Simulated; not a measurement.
# Ho2, PBE: a self-consistent calculation at fixed positions

Program: an electronic-structure code (development build), plane waves with its own PAW datasets. The cell matches entry 9010994 of the Crystallography Open Database, at 1.016 times its volume per atom.

## Input

Lengths are in Å, energies in eV and positions fractional. Keys for the starting density, mixing and convergence are left out.

```yaml
crystal:
  lattice:
    - [1.798255, 3.114666, 0.0]
    - [-1.798255, 3.114666, 0.0]
    - [0.0, 0.0, 5.645956]
  atoms:
    - { symbol: Ho, position: [0.33333, 0.33334, 0.25] }
    - { symbol: Ho, position: [0.66666, 0.66667, 0.75] }
kpoints:
  mp_grid: { grid: [6, 6, 3], shift: [0.0, 0.0, 0.0] }
magnetization:
  spin_polarized: false
scf:
  occupations: { method: fermi_dirac }
  lower_state_search: "off"
hamiltonian:
  pseudopotentials: { kind: paw }
  xc: pbe
basis:
  ecutwfc: 420
```

## Result

- Free energy: -22634.1107 eV per cell, -11317.0553 eV per atom (its zero depends on the PAW datasets)
- Energy extrapolated to zero smearing: -22633.4444 eV per cell
- Valence electrons: 42
- k-points at the start of the run: 14
- Spin: not polarised

Electrons near each atom are the smooth valence density's integral over a sphere (radii in Å: Ho 1.40). The spheres may overlap, only waves up to 11 Å⁻¹ are summed, and the values aren't ionic charges.

| Atom | Electrons |
|---|---|
| Ho 1 | 18.97 |
| Ho 2 | 18.97 |

Long-wave Fourier components of the smooth valence density, as its integral over the cell times exp(-iG·r), in electrons:

| h k l | d, Å | Re | Im |
|---|---|---|---|
| 0 1 0 | 3.115 | -13.9 | 0.00 |
| 1 0 0 | 3.115 | -13.9 | 0.00 |
| 1 1 0 | 3.115 | -13.9 | 0.00 |
| 0 0 2 | 2.823 | -26.0 | 0.00 |
| 1 0 1 | 2.727 | -22.0 | 0.00 |
| 1 0 -1 | 2.727 | 22.0 | 0.00 |
| 0 1 1 | 2.727 | -22.0 | 0.00 |
| 0 1 -1 | 2.727 | 22.0 | 0.00 |
| 1 1 1 | 2.727 | 22.0 | 0.00 |
| 1 1 -1 | 2.727 | -22.0 | 0.00 |
| 1 0 2 | 2.092 | 10.0 | 0.00 |
| 1 0 -2 | 2.092 | 10.0 | 0.00 |
| 0 1 2 | 2.092 | 10.0 | 0.00 |
| 0 1 -2 | 2.092 | 10.0 | 0.00 |

This state isn't known to be the ground state.
